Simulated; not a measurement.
# B4, r2SCAN: a self-consistent calculation at fixed positions

Program: an electronic-structure code (development build), plane waves with its own PAW datasets. The cell is a known structure type with other elements put in, at an estimated volume. It was generated, and needn't be a real material.

## Input

Lengths are in Å, energies in eV and positions fractional. Keys for the starting density, mixing and convergence are left out.

```yaml
crystal:
  lattice:
    - [0.0, 1.988957, 1.988957]
    - [1.988957, 0.0, 1.988957]
    - [1.988957, 1.988957, 0.0]
  atoms:
    - { symbol: B, position: [0.0, 0.0, 0.0] }
    - { symbol: B, position: [0.5, 0.0, 0.0] }
    - { symbol: B, position: [0.0, 0.0, 0.5] }
    - { symbol: B, position: [0.0, 0.5, 0.0] }
kpoints:
  mp_grid: { grid: [8, 8, 8], shift: [0.0, 0.0, 0.0] }
magnetization:
  spin_polarized: false
scf:
  occupations: { method: fermi_dirac }
  lower_state_search: "off"
hamiltonian:
  pseudopotentials: { kind: paw }
  xc: r2scan
basis:
  ecutwfc: 500
```

## Result

- Free energy: -610.5210 eV per cell, -152.6303 eV per atom (its zero depends on the PAW datasets)
- Energy extrapolated to zero smearing: -610.5138 eV per cell
- Valence electrons: 12
- k-points at the start of the run: 29
- Spin: not polarised

Electrons near each atom are the smooth valence density's integral over a sphere (radii in Å: B 1.15). The spheres may overlap, only waves up to 11 Å⁻¹ are summed, and the values aren't ionic charges.

| Atom | Electrons |
|---|---|
| B 1 | 6.01 |
| B 2 | 6.01 |
| B 3 | 6.01 |
| B 4 | 6.01 |

Long-wave Fourier components of the smooth valence density, as its integral over the cell times exp(-iG·r), in electrons:

| h k l | d, Å | Re | Im |
|---|---|---|---|
| 0 0 1 | 2.297 | 2.01 | 0.00 |
| 0 1 0 | 2.297 | 2.01 | 0.00 |
| 1 0 0 | 2.297 | 2.01 | 0.00 |
| 1 1 1 | 2.297 | -2.01 | 0.00 |
| 0 1 -1 | 1.406 | 0.11 | 0.00 |
| 1 0 -1 | 1.406 | 0.11 | 0.00 |
| 1 1 2 | 1.406 | -0.11 | 0.00 |
| 1 2 1 | 1.406 | -0.11 | 0.00 |
| 1 -1 0 | 1.406 | 0.11 | 0.00 |
| 2 1 1 | 1.406 | -0.11 | 0.00 |
| 0 1 2 | 1.199 | -0.16 | 0.00 |
| 0 2 1 | 1.199 | -0.16 | 0.00 |
| 1 0 2 | 1.199 | -0.16 | 0.00 |
| 1 1 -1 | 1.199 | 0.16 | 0.00 |

This state isn't known to be the ground state.
